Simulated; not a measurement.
# Ni4Yb2, PBE +U: a self-consistent calculation at fixed positions

Program: an electronic-structure code (development build), plane waves with its own PAW datasets. The cell is a known structure type with other elements put in, at an estimated volume. It was generated, and needn't be a real material.

## Input

Lengths are in Å, energies in eV and positions fractional. Keys for the starting density, mixing and convergence are left out.

```yaml
crystal:
  lattice:
    - [0.0, 3.63820506, 3.63820506]
    - [3.63820506, 0.0, 3.63820506]
    - [3.63820506, 3.63820506, 0.0]
  atoms:
    - { symbol: Ni, position: [0.625, 0.625, 0.625], spin: 2.0 }
    - { symbol: Ni, position: [0.125, 0.625, 0.625], spin: 2.0 }
    - { symbol: Ni, position: [0.625, 0.625, 0.125], spin: 2.0 }
    - { symbol: Ni, position: [0.625, 0.125, 0.625], spin: 2.0 }
    - { symbol: Yb, position: [0.0, 0.0, 0.0], spin: 1.0 }
    - { symbol: Yb, position: [0.25, 0.25, 0.25], spin: 1.0 }
kpoints:
  mp_grid: { grid: [4, 4, 4], shift: [0.0, 0.0, 0.0] }
magnetization:
  spin_polarized: true
scf:
  occupations: { method: fermi_dirac, width: 0.0275 }
hamiltonian:
  pseudopotentials: { kind: paw }
  xc: pbe
  hubbard:
    projectors: all-electron-ortho-atomic
    sites:
      - { species: Ni, l: d, u_eff: 3.79 }
      - { species: Yb, l: f, u_eff: 7.33 }
basis:
  ecutwfc: 420
```

## Result

- Free energy: -50942.4326 eV per cell, -8490.4054 eV per atom (its zero depends on the PAW datasets)
- Energy extrapolated to zero smearing: -50942.4315 eV per cell
- Valence electrons: 120
- k-points at the start of the run: 36 (the crystal's symmetry wasn't imposed)
- Spin: collinear
- Total spin moment of the cell: about 1.5 μB

Electrons near each atom are the smooth valence density's integral over a sphere (radii in Å: Ni 1.38, Yb 1.40). The spheres may overlap, only waves up to 11 Å⁻¹ are summed, and the values aren't ionic charges. The spin moments are the program's own, from other spheres that don't overlap.

| Atom | Electrons | Spin moment, μB |
|---|---|---|
| Ni 1 | 17.69 | 0.38 |
| Ni 2 | 17.73 | 0.02 |
| Ni 3 | 17.62 | 0.71 |
| Ni 4 | 17.62 | 0.71 |
| Yb 5 | 22.30 | -0.03 |
| Yb 6 | 22.30 | -0.03 |

Long-wave Fourier components of the smooth valence density, as its integral over the cell times exp(-iG·r), in electrons:

| h k l | d, Å | Re | Im |
|---|---|---|---|
| 0 0 1 | 4.201 | -2.60 | 2.60 |
| 0 1 0 | 4.201 | -2.60 | 2.60 |
| 1 0 0 | 4.201 | -2.53 | 2.53 |
| 1 1 1 | 4.201 | -2.53 | -2.53 |
| 0 1 1 | 3.638 | 0.00 | -0.11 |
| 0 1 -1 | 2.573 | 30.0 | 0.00 |
| 1 0 -1 | 2.573 | 29.8 | 0.00 |
| 1 1 2 | 2.573 | 29.9 | 0.00 |
| 1 2 1 | 2.573 | 29.9 | 0.00 |
| 1 -1 0 | 2.573 | 29.8 | 0.00 |
| 2 1 1 | 2.573 | 29.8 | 0.00 |
| 0 1 2 | 2.194 | 29.2 | 29.2 |
| 0 2 1 | 2.194 | 29.2 | 29.2 |
| 1 0 2 | 2.194 | 29.1 | 29.1 |

This state isn't known to be the ground state.
